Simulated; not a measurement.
# AsH3, PBE: a self-consistent calculation at fixed positions

Program: an electronic-structure code (development build), plane waves with its own PAW datasets. The system is an isolated atom, molecule or cluster in a periodic box.

## Input

Lengths are in Å, energies in eV and positions fractional. Keys for the starting density, mixing and convergence are left out.

```yaml
crystal:
  lattice:
    - [12.26077, 0.0, 0.0]
    - [0.0, 11.797788, 0.0]
    - [0.0, 0.0, 11.994191]
  atoms:
    - { symbol: As, position: [0.518758832, 0.450511189, 0.537186631] }
    - { symbol: H, position: [0.420611019, 0.50593546, 0.485671192] }
    - { symbol: H, position: [0.579388981, 0.437117116, 0.429959404] }
    - { symbol: H, position: [0.570875749, 0.562882884, 0.570040596] }
kpoints:
  mp_grid: { grid: [1, 1, 1], shift: [0.0, 0.0, 0.0] }
magnetization:
  spin_polarized: false
scf:
  occupations: { method: fermi_dirac, width: 0.0138 }
  lower_state_search: "off"
hamiltonian:
  pseudopotentials: { kind: paw }
  xc: pbe
basis:
  ecutwfc: 420
```

## Result

- Free energy: -4903.3116 eV per cell, -1225.8279 eV per atom (its zero depends on the PAW datasets)
- Energy extrapolated to zero smearing: -4903.3116 eV per cell
- Valence electrons: 18
- k-points at the start of the run: 1
- Spin: not polarised

Electrons near each atom are the smooth valence density's integral over a sphere (radii in Å: As 1.40, H 0.66). The spheres may overlap, only waves up to 11 Å⁻¹ are summed, and the values aren't ionic charges.

| Atom | Electrons |
|---|---|
| As 1 | 14.50 |
| H 2 | 0.71 |
| H 3 | 0.71 |
| H 4 | 0.69 |

Long-wave Fourier components of the smooth valence density, as its integral over the cell times exp(-iG·r), in electrons:

| h k l | d, Å | Re | Im |
|---|---|---|---|
| 1 0 0 | 12.261 | -17.1 | 2.13 |
| 0 0 1 | 11.994 | -16.9 | 3.30 |
| 0 1 0 | 11.798 | -16.6 | -4.42 |
| 1 0 1 | 8.574 | 15.6 | -5.15 |
| 1 0 -1 | 8.574 | 16.4 | 1.26 |
| 1 1 0 | 8.501 | 16.3 | 2.35 |
| 1 -1 0 | 8.501 | 15.2 | -6.19 |
| 0 1 1 | 8.411 | 16.3 | 1.14 |
| 0 1 -1 | 8.411 | 14.8 | 7.19 |
| 1 1 1 | 6.936 | -15.7 | 0.65 |
| 1 1 -1 | 6.936 | -14.9 | -5.19 |
| 1 -1 1 | 6.936 | -13.1 | 8.74 |
| 1 -1 -1 | 6.936 | -15.4 | 2.81 |
| 2 0 0 | 6.130 | 14.6 | -3.84 |

This state isn't known to be the ground state.
